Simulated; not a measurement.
# K2S4Lu2, r2SCAN: a self-consistent calculation at fixed positions

Program: an electronic-structure code (development build), plane waves with its own PAW datasets. The cell is a known structure type with other elements put in, at an estimated volume, with no exact symmetry. It was generated, and needn't be a real material.

## Input

Lengths are in Å, energies in eV and positions fractional. Keys for the starting density, mixing and convergence are left out.

```yaml
crystal:
  lattice:
    - [3.34580525, 0.00999088, -0.0508062]
    - [-1.66424969, 2.89391011, 0.02701149]
    - [-0.248773, 0.00909563, 16.68456085]
  atoms:
    - { symbol: K, position: [0.958056, 0.892125, 0.97589] }
    - { symbol: K, position: [0.949043, 0.070092, 0.480218] }
    - { symbol: S, position: [0.361827, 0.755389, 0.158155] }
    - { symbol: S, position: [0.727983, 0.339435, 0.651529] }
    - { symbol: S, position: [0.256126, 0.638272, 0.335404] }
    - { symbol: S, position: [0.667832, 0.293911, 0.833474] }
    - { symbol: Lu, position: [0.966292, 0.025956, 0.256907] }
    - { symbol: Lu, position: [0.989446, 0.996043, 0.732333] }
kpoints:
  mp_grid: { grid: [6, 6, 1], shift: [0.0, 0.0, 0.5] }
magnetization:
  spin_polarized: false
scf:
  occupations: { method: gaussian, width: 0.0498 }
  lower_state_search: "off"
hamiltonian:
  pseudopotentials: { kind: paw }
  xc: r2scan
basis:
  ecutwfc: 500
```

## Result

- Free energy: -36204.3702 eV per cell, -4525.5463 eV per atom (its zero depends on the PAW datasets)
- Energy extrapolated to zero smearing: -36204.3702 eV per cell
- Valence electrons: 92
- k-points at the start of the run: 20
- Spin: not polarised

Electrons near each atom are the smooth valence density's integral over a sphere (radii in Å: K 1.40, S 1.32, Lu 1.40). The spheres may overlap, only waves up to 11 Å⁻¹ are summed, and the values aren't ionic charges.

| Atom | Electrons |
|---|---|
| K 1 | 7.88 |
| K 2 | 7.90 |
| S 3 | 5.55 |
| S 4 | 5.86 |
| S 5 | 5.92 |
| S 6 | 5.60 |
| Lu 7 | 23.70 |
| Lu 8 | 23.63 |

Long-wave Fourier components of the smooth valence density, as its integral over the cell times exp(-iG·r), in electrons:

| h k l | d, Å | Re | Im |
|---|---|---|---|
| 0 0 1 | 16.679 | -4.05 | -0.01 |
| 0 0 2 | 8.339 | -40.3 | 0.62 |
| 0 0 3 | 5.560 | 9.52 | 1.97 |
| 0 0 4 | 4.170 | 38.1 | 10.3 |
| 0 0 5 | 3.336 | -13.2 | -1.78 |
| 1 0 0 | 2.905 | 39.6 | 7.81 |
| 0 1 0 | 2.899 | 38.3 | -1.47 |
| 1 -1 0 | 2.890 | 32.9 | 8.15 |
| 1 0 -1 | 2.874 | 1.62 | -1.10 |
| 1 -1 -1 | 2.860 | -13.4 | -7.02 |
| 0 1 1 | 2.857 | 1.93 | 5.32 |
| 0 1 -1 | 2.856 | -5.63 | 5.71 |
| 1 0 1 | 2.849 | -9.06 | -0.13 |
| 1 -1 1 | 2.835 | 10.2 | -4.15 |

This state isn't known to be the ground state.
